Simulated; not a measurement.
# Ca2Al2F10, PBE: a self-consistent calculation at fixed positions

Program: an electronic-structure code (development build), plane waves with its own PAW datasets. The cell is disordered. It was generated, and needn't be a real material.

## Input

Lengths are in Å, energies in eV and positions fractional. Keys for the starting density, mixing and convergence are left out.

```yaml
crystal:
  lattice:
    - [5.286205, -0.545119, -0.486855]
    - [-0.260891, 5.985941, -0.130187]
    - [0.683551, -0.4959, 6.548077]
  atoms:
    - { symbol: Ca, position: [0.40186, 0.860294, 0.27965] }
    - { symbol: Ca, position: [0.930092, 0.15168, 0.997779] }
    - { symbol: Al, position: [0.244362, 0.685593, 0.807069] }
    - { symbol: Al, position: [0.969959, 0.473743, 0.443363] }
    - { symbol: F, position: [0.243381, 0.218021, 0.530599] }
    - { symbol: F, position: [0.678578, 0.455332, 0.721756] }
    - { symbol: F, position: [0.625073, 0.571731, 0.995432] }
    - { symbol: F, position: [0.567369, 0.32532, 0.299456] }
    - { symbol: F, position: [0.44849, 0.278813, 0.026689] }
    - { symbol: F, position: [0.463773, 0.061214, 0.795911] }
    - { symbol: F, position: [0.888426, 0.113062, 0.573797] }
    - { symbol: F, position: [0.445446, 0.507821, 0.521806] }
    - { symbol: F, position: [0.895442, 0.832559, 0.353603] }
    - { symbol: F, position: [0.964339, 0.628769, 0.089954] }
kpoints:
  mp_grid: { grid: [4, 3, 3], shift: [0.0, 0.0, 0.5] }
magnetization:
  spin_polarized: false
scf:
  occupations: { method: fermi_dirac }
  lower_state_search: "off"
hamiltonian:
  pseudopotentials: { kind: paw }
  xc: pbe
basis:
  ecutwfc: 420
```

## Result

- Free energy: -12781.5514 eV per cell, -912.9680 eV per atom (its zero depends on the PAW datasets)
- Energy extrapolated to zero smearing: -12781.3789 eV per cell
- Valence electrons: 96
- k-points at the start of the run: 19
- Spin: not polarised

Electrons near each atom are the smooth valence density's integral over a sphere (radii in Å: Ca 1.40, Al 1.40, F 0.96). The spheres may overlap, only waves up to 11 Å⁻¹ are summed, and the values aren't ionic charges.

| Atom | Electrons |
|---|---|
| Ca 1 | 8.19 |
| Ca 2 | 8.14 |
| Al 3 | 1.52 |
| Al 4 | 1.46 |
| F 5 | 6.56 |
| F 6 | 6.57 |
| F 7 | 6.59 |
| F 8 | 6.59 |
| F 9 | 6.57 |
| F 10 | 6.56 |
| F 11 | 6.57 |
| F 12 | 6.59 |
| F 13 | 6.64 |
| F 14 | 6.61 |

Long-wave Fourier components of the smooth valence density, as its integral over the cell times exp(-iG·r), in electrons:

| h k l | d, Å | Re | Im |
|---|---|---|---|
| 0 0 1 | 6.568 | -0.18 | -4.78 |
| 0 1 0 | 5.902 | -4.58 | -12.7 |
| 1 0 0 | 5.281 | -13.1 | 8.19 |
| 0 1 -1 | 4.624 | -15.8 | 2.39 |
| 1 -1 0 | 4.247 | 13.0 | -14.8 |
| 0 1 1 | 4.188 | 7.52 | 1.20 |
| 1 0 1 | 4.127 | -1.79 | 4.08 |
| 1 0 -1 | 4.105 | 1.62 | 9.36 |
| 1 -1 1 | 3.696 | -12.0 | -7.94 |
| 1 1 0 | 3.684 | 8.93 | 0.65 |
| 1 -1 -1 | 3.449 | -4.97 | -9.28 |
| 1 1 -1 | 3.296 | -13.4 | -3.38 |
| 0 0 2 | 3.284 | 11.7 | -2.09 |
| 1 1 1 | 3.136 | 2.60 | -1.93 |

This state isn't known to be the ground state.
